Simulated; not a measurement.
# Ga4Tb2, PBE +U: a self-consistent calculation at fixed positions

Program: an electronic-structure code (development build), plane waves with its own PAW datasets. The cell matches entry 1523792 of the Crystallography Open Database, at 1.013 times its volume per atom.

## Input

Lengths are in Å, energies in eV and positions fractional. Keys for the starting density, mixing and convergence are left out.

```yaml
crystal:
  lattice:
    - [4.22749744, 0.0, 0.0]
    - [-4.22749744, 7.32223849, 0.0]
    - [0.0, 0.0, 4.11299644]
  atoms:
    - { symbol: Ga, position: [0.3333, 0.33335, 0.5] }
    - { symbol: Ga, position: [0.3333, 0.83335, 0.5] }
    - { symbol: Ga, position: [0.6666, 0.16665, 0.5] }
    - { symbol: Ga, position: [0.6666, 0.66665, 0.5] }
    - { symbol: Tb, position: [0.0, 0.0, 0.0], spin: 6.0 }
    - { symbol: Tb, position: [0.0, 0.5, 0.0], spin: -6.0 }
kpoints:
  mp_grid: { grid: [5, 3, 5], shift: [0.0, 0.0, 0.0] }
magnetization:
  spin_polarized: true
scf:
  occupations: { method: fermi_dirac }
hamiltonian:
  pseudopotentials: { kind: paw }
  xc: pbe
  hubbard:
    projectors: all-electron-ortho-atomic
    sites: [{ species: Tb, l: f, u_eff: 4.19 }]
basis:
  ecutwfc: 420
```

## Result

- Free energy: -35022.7412 eV per cell, -5837.1235 eV per atom (its zero depends on the PAW datasets)
- Energy extrapolated to zero smearing: -35022.6960 eV per cell
- Valence electrons: 90
- k-points at the start of the run: 24
- Spin: collinear
- Total spin moment of the cell: about 0.0 μB

Electrons near each atom are the smooth valence density's integral over a sphere (radii in Å: Ga 1.40, Tb 1.40). The spheres may overlap, only waves up to 11 Å⁻¹ are summed, and the values aren't ionic charges. The spin moments are the program's own, from other spheres that don't overlap.

| Atom | Electrons | Spin moment, μB |
|---|---|---|
| Ga 1 | 12.32 | 0.00 |
| Ga 2 | 12.32 | 0.00 |
| Ga 3 | 12.32 | 0.00 |
| Ga 4 | 12.32 | 0.00 |
| Tb 5 | 16.68 | 6.12 |
| Tb 6 | 16.68 | -6.12 |

Long-wave Fourier components of the smooth valence density, as its integral over the cell times exp(-iG·r), in electrons:

| h k l | d, Å | Re | Im |
|---|---|---|---|
| 0 0 1 | 4.113 | -13.9 | 0.00 |
| 1 0 0 | 3.661 | 6.08 | -0.01 |
| 1 -2 0 | 3.661 | 6.08 | -0.01 |
| 0 2 0 | 3.661 | 6.08 | 0.00 |
| 1 0 1 | 2.735 | 38.4 | 0.01 |
| 1 0 -1 | 2.735 | 38.4 | 0.01 |
| 1 -2 1 | 2.735 | 38.4 | 0.01 |
| 1 -2 -1 | 2.735 | 38.4 | 0.01 |
| 0 2 1 | 2.735 | 38.4 | 0.00 |
| 0 2 -1 | 2.735 | 38.4 | 0.00 |
| 2 -2 0 | 2.114 | 45.0 | 0.02 |
| 1 2 0 | 2.114 | 45.0 | 0.01 |
| 1 -4 0 | 2.114 | 45.0 | 0.01 |
| 0 0 2 | 2.057 | 43.9 | 0.00 |

This state isn't known to be the ground state. An open f shell has many self-consistent states, and a run often ends in a higher one.
